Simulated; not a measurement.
# Ba2Tb4, PBE +U: a self-consistent calculation at fixed positions

Program: an electronic-structure code (development build), plane waves with its own PAW datasets. The cell is a known structure type with other elements put in, at an estimated volume. It was generated, and needn't be a real material.

## Input

Lengths are in Å, energies in eV and positions fractional. Keys for the starting density, mixing and convergence are left out.

```yaml
crystal:
  lattice:
    - [5.61032235, 0.0, 0.0]
    - [-2.80516167, 4.85868632, 0.0]
    - [0.0, 0.0, 7.02337042]
  atoms:
    - { symbol: Ba, position: [0.3333, 0.6667, 0.25] }
    - { symbol: Ba, position: [0.6666, 0.3333, 0.75] }
    - { symbol: Tb, position: [0.3333, 0.6667, 0.75], spin: 6.0 }
    - { symbol: Tb, position: [0.6666, 0.3333, 0.25], spin: -6.0 }
    - { symbol: Tb, position: [0.0, 0.0, 0.0], spin: 6.0 }
    - { symbol: Tb, position: [0.0, 0.0, 0.5], spin: -6.0 }
kpoints:
  mp_grid: { grid: [4, 4, 3], shift: [0.0, 0.0, 0.0] }
magnetization:
  spin_polarized: true
scf:
  occupations: { method: gaussian, width: 0.0334 }
hamiltonian:
  pseudopotentials: { kind: paw }
  xc: pbe
  hubbard:
    projectors: all-electron-ortho-atomic
    sites: [{ species: Tb, l: f, u: 4.02, j: 0.78 }]
basis:
  ecutwfc: 420
```

## Result

- Free energy: -51670.3474 eV per cell, -8611.7246 eV per atom (its zero depends on the PAW datasets)
- Energy extrapolated to zero smearing: -51670.3444 eV per cell
- Valence electrons: 96
- k-points at the start of the run: 26
- Spin: collinear
- Total spin moment of the cell: about 0.0 μB

Electrons near each atom are the smooth valence density's integral over a sphere (radii in Å: Ba 1.40, Tb 1.40). The spheres may overlap, only waves up to 11 Å⁻¹ are summed, and the values aren't ionic charges. The spin moments are the program's own, from other spheres that don't overlap.

| Atom | Electrons | Spin moment, μB |
|---|---|---|
| Ba 1 | 7.55 | -0.06 |
| Ba 2 | 7.55 | 0.06 |
| Tb 3 | 16.81 | 6.40 |
| Tb 4 | 16.81 | -6.40 |
| Tb 5 | 16.73 | 6.24 |
| Tb 6 | 16.73 | -6.24 |

Long-wave Fourier components of the smooth valence density, as its integral over the cell times exp(-iG·r), in electrons:

| h k l | d, Å | Re | Im |
|---|---|---|---|
| 0 1 0 | 4.859 | 8.82 | 0.00 |
| 1 -1 0 | 4.859 | 8.81 | -0.01 |
| 1 0 0 | 4.859 | 8.81 | -0.01 |
| 0 1 1 | 3.996 | -14.9 | 0.00 |
| 0 1 -1 | 3.996 | 14.9 | 0.00 |
| 1 -1 1 | 3.996 | -14.9 | 0.00 |
| 1 -1 -1 | 3.996 | 14.9 | 0.00 |
| 1 0 1 | 3.996 | 14.9 | 0.00 |
| 1 0 -1 | 3.996 | -14.9 | 0.00 |
| 0 0 2 | 3.512 | -8.85 | 0.00 |
| 0 1 2 | 2.846 | 35.9 | 0.00 |
| 0 1 -2 | 2.846 | 35.9 | 0.00 |
| 1 -1 2 | 2.846 | 35.9 | 0.00 |
| 1 -1 -2 | 2.846 | 35.9 | 0.01 |

This state isn't known to be the ground state. An open f shell has many self-consistent states, and a run often ends in a higher one.
